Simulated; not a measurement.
# Au2Rb2Br6, PBE0: a self-consistent calculation at fixed positions

Program: an electronic-structure code (development build), plane waves with its own PAW datasets. The cell is a known structure type with other elements put in, then strained and with its atoms displaced. It was generated, and needn't be a real material.

## Input

Lengths are in Å, energies in eV and positions fractional. Keys for the starting density, mixing and convergence are left out.

```yaml
crystal:
  lattice:
    - [3.052625, 3.623424, 5.064728]
    - [3.005615, -3.616141, 5.08669]
    - [7.991046, 0.05171, -0.08712]
  atoms:
    - { symbol: Au, position: [0.010707, 0.008562, 0.985451] }
    - { symbol: Au, position: [0.514148, 0.500384, 0.466938] }
    - { symbol: Rb, position: [0.819299, 0.717393, 0.749096] }
    - { symbol: Rb, position: [0.29691, 0.270112, 0.199572] }
    - { symbol: Br, position: [0.209079, 0.866823, 0.180468] }
    - { symbol: Br, position: [0.184359, 0.714879, 0.843312] }
    - { symbol: Br, position: [0.752287, 0.157585, 0.81473] }
    - { symbol: Br, position: [0.801435, 0.256057, 0.208176] }
    - { symbol: Br, position: [0.644335, 0.755949, 0.360773] }
    - { symbol: Br, position: [0.22769, 0.238751, 0.661221] }
kpoints:
  mp_grid: { grid: [2, 2, 2], shift: [0, 0, 0] }
magnetization:
  spin_polarized: false
scf:
  occupations: { method: fermi_dirac }
hamiltonian:
  pseudopotentials: { kind: paw }
  xc: pbe0
basis:
  ecutwfc: 420
```

## Result

The hybrid ran on the mesh above. Its free energy and density were then corrected to a 3×3×3 mesh, by adding the change that a PBE run showed between the two meshes.

- Free energy: -49551.9898 eV per cell, -4955.1990 eV per atom (its zero depends on the PAW datasets)
- Valence electrons: 98
- k-points at the start of the run: 8
- Spin: not polarised

Electrons near each atom are the smooth valence density's integral over a sphere (radii in Å: Au 1.40, Rb 1.40, Br 1.40). The spheres may overlap, only waves up to 11 Å⁻¹ are summed, and the values aren't ionic charges.

| Atom | Electrons |
|---|---|
| Au 1 | 18.42 |
| Au 2 | 18.16 |
| Rb 3 | 7.49 |
| Rb 4 | 7.48 |
| Br 5 | 6.51 |
| Br 6 | 6.28 |
| Br 7 | 6.28 |
| Br 8 | 6.16 |
| Br 9 | 6.75 |
| Br 10 | 6.16 |

Long-wave Fourier components of the smooth valence density, as its integral over the cell times exp(-iG·r), in electrons:

| h k l | d, Å | Re | Im |
|---|---|---|---|
| 0 0 1 | 6.906 | 5.22 | -1.81 |
| 0 1 0 | 5.923 | 3.53 | -1.57 |
| 1 0 0 | 5.890 | 3.66 | -0.80 |
| 1 1 1 | 5.701 | 1.54 | -0.68 |
| 1 0 1 | 5.348 | 30.2 | 5.78 |
| 0 1 1 | 5.287 | 26.9 | 0.88 |
| 1 1 0 | 5.108 | 27.6 | -1.67 |
| 0 1 -1 | 3.979 | 34.1 | -4.72 |
| 1 0 -1 | 3.934 | 34.3 | -14.6 |
| 1 1 2 | 3.918 | 26.3 | 7.35 |
| 1 -1 0 | 3.619 | 29.9 | -3.24 |
| 1 0 2 | 3.470 | -11.8 | -5.95 |
| 2 1 1 | 3.462 | 28.4 | -11.9 |
| 1 2 1 | 3.459 | 27.7 | -3.68 |

This state isn't known to be the ground state.
